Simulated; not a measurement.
# S4ReMo2Se4CrNb2, PBE: a self-consistent calculation at fixed positions

Program: an electronic-structure code (development build), plane waves with its own PAW datasets. The cell is a stack of two films. It was generated, and needn't be a real material.

## Input

Lengths are in Å, energies in eV and positions fractional. Keys for the starting density, mixing and convergence are left out.

```yaml
crystal:
  lattice:
    - [3.451652, -0.010567, -0.006412]
    - [-0.913269, 6.579817, 0.051313]
    - [-0.023378, 0.095522, 12.55888]
  atoms:
    - { symbol: S, position: [0.23985, 0.744193, 0.060025] }
    - { symbol: S, position: [0.838594, 0.611621, 0.274415] }
    - { symbol: Re, position: [0.284904, 0.441582, 0.379814] }
    - { symbol: S, position: [0.7741, 0.247895, 0.058259] }
    - { symbol: S, position: [0.339502, 0.068795, 0.298121] }
    - { symbol: Mo, position: [0.324941, 0.396489, 0.171249] }
    - { symbol: Mo, position: [0.847013, 0.967613, 0.164791] }
    - { symbol: Se, position: [0.572234, 0.376391, 0.672344] }
    - { symbol: Se, position: [0.235742, 0.836017, 0.713348] }
    - { symbol: Cr, position: [0.899445, 0.099976, 0.719146] }
    - { symbol: Se, position: [0.9565, 0.108796, 0.480888] }
    - { symbol: Se, position: [0.885356, 0.128523, 0.939467] }
    - { symbol: Nb, position: [0.107207, 0.508882, 0.835632] }
    - { symbol: Nb, position: [0.738596, 0.757464, 0.549046] }
kpoints:
  mp_grid: { grid: [5, 3, 2], shift: [0.0, 0.0, 0.5] }
magnetization:
  spin_polarized: false
scf:
  occupations: { method: fermi_dirac }
  lower_state_search: "off"
hamiltonian:
  pseudopotentials: { kind: paw }
  xc: pbe
basis:
  ecutwfc: 420
```

## Result

- Free energy: -58740.9830 eV per cell, -4195.7845 eV per atom (its zero depends on the PAW datasets)
- Energy extrapolated to zero smearing: -58740.7151 eV per cell
- Valence electrons: 171
- k-points at the start of the run: 15
- Spin: not polarised

Electrons near each atom are the smooth valence density's integral over a sphere (radii in Å: S 1.32, Re 1.40, Mo 1.40, Se 1.40, Cr 1.40, Nb 1.40). The spheres may overlap, only waves up to 11 Å⁻¹ are summed, and the values aren't ionic charges.

| Atom | Electrons |
|---|---|
| S 1 | 5.23 |
| S 2 | 5.51 |
| Re 3 | 13.44 |
| S 4 | 6.53 |
| S 5 | 5.37 |
| Mo 6 | 12.64 |
| Mo 7 | 12.61 |
| Se 8 | 15.06 |
| Se 9 | 15.31 |
| Cr 10 | 13.40 |
| Se 11 | 15.00 |
| Se 12 | 15.77 |
| Nb 13 | 11.04 |
| Nb 14 | 11.06 |

Long-wave Fourier components of the smooth valence density, as its integral over the cell times exp(-iG·r), in electrons:

| h k l | d, Å | Re | Im |
|---|---|---|---|
| 0 0 1 | 12.558 | -9.17 | 12.1 |
| 0 1 0 | 6.576 | 8.88 | -21.6 |
| 0 0 2 | 6.279 | -17.5 | -16.5 |
| 0 1 1 | 5.862 | -0.45 | 1.32 |
| 0 1 -1 | 5.790 | 5.54 | -13.1 |
| 0 1 2 | 4.576 | 20.2 | -15.0 |
| 0 1 -2 | 4.507 | 1.79 | 4.66 |
| 0 0 3 | 4.186 | 1.12 | -14.8 |
| 0 1 3 | 3.556 | -5.77 | -6.40 |
| 0 1 -3 | 3.507 | -1.55 | -4.71 |
| 1 0 0 | 3.417 | 23.9 | 3.36 |
| 1 0 -1 | 3.299 | 12.9 | -6.29 |
| 1 0 1 | 3.296 | -0.04 | 7.09 |
| 0 2 0 | 3.288 | 12.8 | 1.32 |

This state isn't known to be the ground state.
